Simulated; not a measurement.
# Yb2Se4Na2, PBE +U: a self-consistent calculation at fixed positions

Program: an electronic-structure code (development build), plane waves with its own PAW datasets. The cell is a known structure type with other elements put in, at an estimated volume. It was generated, and needn't be a real material.

## Input

Lengths are in Å, energies in eV and positions fractional. Keys for the starting density, mixing and convergence are left out.

```yaml
crystal:
  lattice:
    - [0.0, 6.8642322, 0.0]
    - [3.96306727, 0.0, 0.0]
    - [0.0, -2.28807411, 6.69662805]
  atoms:
    - { symbol: Yb, position: [0.0, 0.0, 0.0] }
    - { symbol: Yb, position: [0.5, 0.5, 0.0] }
    - { symbol: Se, position: [0.25716, 0.0, 0.77148] }
    - { symbol: Se, position: [0.75716, 0.5, 0.77148] }
    - { symbol: Se, position: [0.24284, 0.5, 0.22852] }
    - { symbol: Se, position: [0.74284, 0.0, 0.22852] }
    - { symbol: Na, position: [0.0, 0.5, 0.5] }
    - { symbol: Na, position: [0.5, 0.0, 0.5] }
kpoints:
  mp_grid: { grid: [3, 5, 3], shift: [0.0, 0.0, 0.5] }
magnetization:
  spin_polarized: true
scf:
  occupations: { method: fermi_dirac }
hamiltonian:
  pseudopotentials: { kind: paw }
  xc: pbe
  hubbard:
    projectors: all-electron-ortho-atomic
    sites: [{ species: Yb, l: f, u_eff: 6.31 }]
basis:
  ecutwfc: 420
```

## Result

- Free energy: -52448.6882 eV per cell, -6556.0860 eV per atom (its zero depends on the PAW datasets)
- Energy extrapolated to zero smearing: -52448.6450 eV per cell
- Valence electrons: 130
- k-points at the start of the run: 23 (the crystal's symmetry wasn't imposed)
- Spin: collinear
- Total spin moment of the cell: about 0.0 μB

Electrons near each atom are the smooth valence density's integral over a sphere (radii in Å: Yb 1.40, Se 1.40, Na 1.40). The spheres may overlap, only waves up to 11 Å⁻¹ are summed, and the values aren't ionic charges. The spin moments are the program's own, from other spheres that don't overlap.

| Atom | Electrons | Spin moment, μB |
|---|---|---|
| Yb 1 | 22.04 | -0.80 |
| Yb 2 | 22.04 | 0.80 |
| Se 3 | 15.20 | 0.01 |
| Se 4 | 15.20 | -0.01 |
| Se 5 | 15.20 | -0.01 |
| Se 6 | 15.20 | 0.01 |
| Na 7 | 8.30 | 0.00 |
| Na 8 | 8.30 | 0.00 |

Long-wave Fourier components of the smooth valence density, as its integral over the cell times exp(-iG·r), in electrons:

| h k l | d, Å | Re | Im |
|---|---|---|---|
| 0 0 1 | 6.697 | 34.9 | 0.00 |
| 1 1 0 | 3.383 | 18.7 | 0.00 |
| 1 -1 0 | 3.383 | 18.7 | 0.00 |
| 2 0 -1 | 3.383 | 18.7 | 0.00 |
| 0 0 2 | 3.348 | 3.36 | 0.00 |
| 2 0 0 | 3.248 | 1.94 | 0.00 |
| 1 1 -1 | 3.248 | 1.93 | 0.00 |
| 1 -1 -1 | 3.248 | 1.93 | 0.00 |
| 1 1 1 | 2.834 | 85.8 | 0.00 |
| 1 -1 1 | 2.834 | 85.8 | 0.00 |
| 2 0 -2 | 2.834 | 85.8 | 0.00 |
| 2 0 1 | 2.610 | 8.35 | 0.00 |
| 1 1 -2 | 2.610 | 8.35 | 0.00 |
| 1 -1 -2 | 2.610 | 8.35 | 0.00 |

This state isn't known to be the ground state.
